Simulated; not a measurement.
# Ni2Cs2F6, r2SCAN: a self-consistent calculation at fixed positions

Program: an electronic-structure code (development build), plane waves with its own PAW datasets. The cell is disordered. It was generated, and needn't be a real material.

## Input

Lengths are in Å, energies in eV and positions fractional. Keys for the starting density, mixing and convergence are left out.

```yaml
crystal:
  lattice:
    - [6.328159, -1.185778, 1.253655]
    - [0.886152, 5.843553, -0.968992]
    - [0.956305, -1.218532, 5.158631]
  atoms:
    - { symbol: Ni, position: [0.975596, 0.62743, 0.913939] }
    - { symbol: Ni, position: [0.225436, 0.179229, 0.162787] }
    - { symbol: Cs, position: [0.906633, 0.064314, 0.742892] }
    - { symbol: Cs, position: [0.472591, 0.381734, 0.608695] }
    - { symbol: F, position: [0.210573, 0.740717, 0.151917] }
    - { symbol: F, position: [0.313778, 0.871695, 0.78884] }
    - { symbol: F, position: [0.583879, 0.479647, 0.093809] }
    - { symbol: F, position: [0.718846, 0.664165, 0.296564] }
    - { symbol: F, position: [0.89831, 0.563844, 0.482479] }
    - { symbol: F, position: [0.559404, 0.905105, 0.548866] }
kpoints:
  mp_grid: { grid: [3, 3, 4], shift: [0.5, 0.0, 0.5] }
magnetization:
  spin_polarized: false
scf:
  occupations: { method: fermi_dirac }
  lower_state_search: "off"
hamiltonian:
  pseudopotentials: { kind: paw }
  xc: r2scan
basis:
  ecutwfc: 500
```

## Result

- Free energy: -27909.0310 eV per cell, -2790.9031 eV per atom (its zero depends on the PAW datasets)
- Energy extrapolated to zero smearing: -27908.8246 eV per cell
- Valence electrons: 96
- k-points at the start of the run: 18
- Spin: not polarised

Electrons near each atom are the smooth valence density's integral over a sphere (radii in Å: Ni 1.38, Cs 1.40, F 0.96). The spheres may overlap, only waves up to 11 Å⁻¹ are summed, and the values aren't ionic charges.

| Atom | Electrons |
|---|---|
| Ni 1 | 16.96 |
| Ni 2 | 16.88 |
| Cs 3 | 6.70 |
| Cs 4 | 6.72 |
| F 5 | 6.63 |
| F 6 | 6.65 |
| F 7 | 6.66 |
| F 8 | 6.65 |
| F 9 | 6.63 |
| F 10 | 6.64 |

Long-wave Fourier components of the smooth valence density, as the integral over the cell of the density times exp(-iG·r), in electrons:

| h k l | d, Å | Re | Im |
|---|---|---|---|
| 1 0 0 | 6.003 | 9.00 | -7.72 |
| 0 1 0 | 5.591 | -9.74 | 12.7 |
| 1 0 1 | 4.676 | 6.06 | -10.3 |
| 0 0 1 | 4.628 | 13.5 | -3.98 |
| 0 1 -1 | 4.412 | 3.03 | -2.59 |
| 1 1 0 | 4.278 | -19.3 | -7.76 |
| 1 -1 1 | 4.244 | -4.13 | -35.5 |
| 1 -1 0 | 3.928 | 4.24 | -24.7 |
| 1 1 1 | 3.163 | -8.70 | 8.77 |
| 2 0 1 | 3.158 | -22.1 | 20.4 |
| 1 1 -1 | 3.120 | 14.0 | -3.69 |
| 1 0 -1 | 3.114 | 19.3 | -18.2 |
| 0 1 1 | 3.072 | -14.6 | 3.92 |
| 2 0 0 | 3.002 | -1.28 | -0.19 |

This state isn't known to be the ground state. Spin polarisation was switched off, and a magnetic state may lie much lower.
